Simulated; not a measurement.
# Ta4S12Ag4, r2SCAN: a self-consistent calculation at fixed positions

Program: an electronic-structure code (development build), plane waves with its own PAW datasets. The cell is disordered. It was generated, and needn't be a real material.

## Input

Lengths are in Å, energies in eV and positions fractional. Keys for the starting density, mixing and convergence are left out.

```yaml
crystal:
  lattice:
    - [7.152646, -0.118696, -0.603544]
    - [-0.749367, 6.792267, 0.284404]
    - [0.50977, -1.065698, 8.612025]
  atoms:
    - { symbol: Ta, position: [0.97741, 0.597995, 0.732301] }
    - { symbol: Ta, position: [0.286696, 0.478104, 0.194516] }
    - { symbol: Ta, position: [0.939735, 0.9464, 0.34035] }
    - { symbol: Ta, position: [0.238588, 0.295847, 0.538462] }
    - { symbol: S, position: [0.559035, 0.943113, 0.21835] }
    - { symbol: S, position: [0.630164, 0.305992, 0.229264] }
    - { symbol: S, position: [0.104972, 0.293033, 0.906067] }
    - { symbol: S, position: [0.496293, 0.452526, 0.794098] }
    - { symbol: Ag, position: [0.328721, 0.833049, 0.464801] }
    - { symbol: Ag, position: [0.824598, 0.99881, 0.97039] }
    - { symbol: Ag, position: [0.264903, 0.950296, 0.899699] }
    - { symbol: Ag, position: [0.624852, 0.56456, 0.49962] }
    - { symbol: S, position: [0.732876, 0.225631, 0.742697] }
    - { symbol: S, position: [0.808935, 0.398497, 0.002055] }
    - { symbol: S, position: [0.561075, 0.808744, 0.754209] }
    - { symbol: S, position: [0.022475, 0.710159, 0.062542] }
    - { symbol: S, position: [0.974149, 0.00929, 0.676186] }
    - { symbol: S, position: [0.602965, 0.660683, 0.032873] }
    - { symbol: S, position: [0.598812, 0.156852, 0.477077] }
    - { symbol: S, position: [0.922479, 0.518414, 0.317054] }
kpoints:
  mp_grid: { grid: [3, 3, 2], shift: [0.5, 0.0, 0.0] }
magnetization:
  spin_polarized: false
scf:
  occupations: { method: fermi_dirac, width: 0.0251 }
  lower_state_search: "off"
hamiltonian:
  pseudopotentials: { kind: paw }
  xc: r2scan
basis:
  ecutwfc: 500
```

## Result

- Free energy: -81045.2950 eV per cell, -4052.2648 eV per atom (its zero depends on the PAW datasets)
- Energy extrapolated to zero smearing: -81045.2767 eV per cell
- Valence electrons: 200
- k-points at the start of the run: 10
- Spin: not polarised

Electrons near each atom are the smooth valence density's integral over a sphere (radii in Å: Ta 1.40, S 1.32, Ag 1.40). The spheres may overlap, only waves up to 11 Å⁻¹ are summed, and the values aren't ionic charges.

| Atom | Electrons |
|---|---|
| Ta 1 | 10.63 |
| Ta 2 | 10.57 |
| Ta 3 | 10.57 |
| Ta 4 | 10.60 |
| S 5 | 5.18 |
| S 6 | 5.23 |
| S 7 | 5.22 |
| S 8 | 5.17 |
| Ag 9 | 17.91 |
| Ag 10 | 18.00 |
| Ag 11 | 17.88 |
| Ag 12 | 17.98 |
| S 13 | 5.23 |
| S 14 | 5.29 |
| S 15 | 5.15 |
| S 16 | 5.26 |
| S 17 | 5.22 |
| S 18 | 5.24 |
| S 19 | 5.23 |
| S 20 | 5.16 |

Long-wave Fourier components of the smooth valence density, as its integral over the cell times exp(-iG·r), in electrons:

| h k l | d, Å | Re | Im |
|---|---|---|---|
| 0 0 1 | 8.655 | -5.06 | 7.69 |
| 1 0 0 | 7.115 | -1.11 | 1.38 |
| 0 1 0 | 6.754 | 8.09 | 18.0 |
| 1 0 -1 | 5.591 | 19.6 | 2.23 |
| 0 1 -1 | 5.576 | 17.8 | -11.5 |
| 1 0 1 | 5.405 | 21.5 | 15.4 |
| 1 -1 0 | 5.256 | 6.89 | -1.98 |
| 0 1 1 | 5.105 | 21.9 | 1.78 |
| 1 1 0 | 4.605 | 17.1 | -10.2 |
| 1 -1 1 | 4.585 | 4.11 | 7.51 |
| 1 -1 -1 | 4.405 | -13.3 | 10.9 |
| 0 0 2 | 4.327 | 28.9 | 22.7 |
| 1 1 -1 | 4.215 | -15.5 | 21.4 |
| 1 1 1 | 3.931 | 13.7 | 12.4 |

This state isn't known to be the ground state.
